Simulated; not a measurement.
# B2Au3Cd, a composed functional: a self-consistent calculation at fixed positions

Program: an electronic-structure code (development build), plane waves with its own PAW datasets. The cell is a known structure type with other elements put in, at an estimated volume, with no exact symmetry. It was generated, and needn't be a real material.

## Input

Lengths are in Å, energies in eV and positions fractional. Keys for the starting density, mixing and convergence are left out.

```yaml
crystal:
  lattice:
    - [5.93668022, -0.03998041, 0.07888043]
    - [-3.00296396, 5.09054445, 0.04800203]
    - [0.04430596, 0.05671398, 3.27738298]
  atoms:
    - { symbol: B, position: [0.384996, 0.677888, 0.963303] }
    - { symbol: B, position: [0.726838, 0.320343, 0.922406] }
    - { symbol: Au, position: [0.48459, 0.019847, 0.493936] }
    - { symbol: Au, position: [0.492907, 0.500255, 0.522629] }
    - { symbol: Au, position: [0.020746, 0.552643, 0.538263] }
    - { symbol: Cd, position: [0.027074, 0.97019, 0.001324] }
kpoints:
  mp_grid: { grid: [4, 4, 6], shift: [0.5, 0.0, 0.5] }
magnetization:
  spin_polarized: false
scf:
  occupations: { method: cold, width: 0.2296 }
  lower_state_search: "off"
hamiltonian:
  pseudopotentials: { kind: paw }
  xc: { exchange: r2scan, correlation: pbesol }
basis:
  ecutwfc: 500
```

## Result

- Free energy: -48119.1285 eV per cell, -8019.8548 eV per atom (its zero depends on the PAW datasets)
- Energy extrapolated to zero smearing: -48119.1299 eV per cell
- Valence electrons: 83
- k-points at the start of the run: 48
- Spin: not polarised

Electrons near each atom are the smooth valence density's integral over a sphere (radii in Å: B 1.15, Au 1.40, Cd 1.40). The spheres may overlap, only waves up to 11 Å⁻¹ are summed, and the values aren't ionic charges.

| Atom | Electrons |
|---|---|
| B 1 | 2.69 |
| B 2 | 2.80 |
| Au 3 | 18.04 |
| Au 4 | 17.99 |
| Au 5 | 18.12 |
| Cd 6 | 18.58 |

Long-wave Fourier components of the smooth valence density, as its integral over the cell times exp(-iG·r), in electrons:

| h k l | d, Å | Re | Im |
|---|---|---|---|
| 1 -1 0 | 5.154 | -1.62 | -11.0 |
| 1 0 0 | 5.090 | -1.06 | -6.46 |
| 0 1 0 | 5.068 | -0.25 | 6.35 |
| 0 0 1 | 3.275 | -20.3 | 5.35 |
| 2 -1 0 | 2.967 | 1.29 | -6.74 |
| 1 -2 0 | 2.954 | 1.19 | -6.54 |
| 1 1 0 | 2.918 | 5.19 | 5.26 |
| 1 0 1 | 2.807 | 22.8 | 2.06 |
| 0 1 1 | 2.795 | 21.0 | -4.59 |
| 1 -1 1 | 2.772 | 21.3 | -1.24 |
| 1 -1 -1 | 2.757 | 20.4 | 1.27 |
| 0 1 -1 | 2.708 | 21.7 | 5.20 |
| 1 0 -1 | 2.704 | 22.2 | -0.10 |
| 2 -2 0 | 2.577 | 37.0 | 1.77 |

This state isn't known to be the ground state.
